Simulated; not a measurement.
# Ag2O4Al2, PBE0: a self-consistent calculation at fixed positions

Program: an electronic-structure code (development build), plane waves with its own PAW datasets. The cell is strained, with displaced atoms. It was generated, and needn't be a real material.

## Input

Lengths are in Å, energies in eV and positions fractional. Keys for the starting density, mixing and convergence are left out.

```yaml
crystal:
  lattice:
    - [2.911339, -0.005955, 0.008287]
    - [-1.460826, 2.492269, 1.1e-05]
    - [0.034966, 0.020243, 12.12051]
  atoms:
    - { symbol: Ag, position: [0.273565, 0.651205, 0.259747] }
    - { symbol: Ag, position: [0.678445, 0.30533, 0.74733] }
    - { symbol: O, position: [0.323976, 0.669251, 0.076701] }
    - { symbol: O, position: [0.644001, 0.300808, 0.584574] }
    - { symbol: O, position: [0.254101, 0.634655, 0.434345] }
    - { symbol: O, position: [0.636659, 0.311649, 0.925831] }
    - { symbol: Al, position: [0.997322, 0.947905, 0.012914] }
    - { symbol: Al, position: [0.04427, 0.02063, 0.496402] }
kpoints:
  mp_grid: { grid: [5, 5, 1], shift: [0, 0, 0] }
magnetization:
  spin_polarized: false
scf:
  occupations: { method: fermi_dirac }
hamiltonian:
  pseudopotentials: { kind: paw }
  xc: pbe0
basis:
  ecutwfc: 420
```

## Result

The hybrid ran on the mesh above. Its free energy and density were then corrected to a 7×7×2 mesh, by adding the change that a PBE run showed between the two meshes.

- Free energy: -18536.0667 eV per cell, -2317.0083 eV per atom (its zero depends on the PAW datasets)
- Valence electrons: 68
- k-points at the start of the run: 13
- Spin: not polarised

Electrons near each atom are the smooth valence density's integral over a sphere (radii in Å: Ag 1.40, O 0.95, Al 1.40). The spheres may overlap, only waves up to 11 Å⁻¹ are summed, and the values aren't ionic charges.

| Atom | Electrons |
|---|---|
| Ag 1 | 18.13 |
| Ag 2 | 18.26 |
| O 3 | 5.91 |
| O 4 | 5.86 |
| O 5 | 5.96 |
| O 6 | 5.81 |
| Al 7 | 4.13 |
| Al 8 | 4.40 |

Long-wave Fourier components of the smooth valence density, as the integral over the cell of the density times exp(-iG·r), in electrons:

| h k l | d, Å | Re | Im |
|---|---|---|---|
| 0 0 1 | 12.120 | -1.41 | 0.40 |
| 0 0 2 | 6.060 | -16.7 | 0.39 |
| 0 0 3 | 4.040 | 3.43 | -0.20 |
| 0 0 4 | 3.030 | 20.4 | -1.58 |
| 1 -1 0 | 2.518 | -24.4 | -1.17 |
| 1 0 0 | 2.509 | -13.0 | -2.48 |
| 0 1 0 | 2.489 | -17.0 | -2.30 |
| 1 -1 1 | 2.467 | 22.4 | 0.28 |
| 1 -1 -1 | 2.463 | -19.3 | -0.76 |
| 1 0 1 | 2.460 | -27.7 | -3.55 |
| 1 0 -1 | 2.453 | 24.6 | 5.60 |
| 0 1 1 | 2.440 | 25.6 | 3.21 |
| 0 1 -1 | 2.437 | -23.8 | -3.15 |
| 0 0 5 | 2.424 | -4.44 | -0.89 |

This state isn't known to be the ground state.
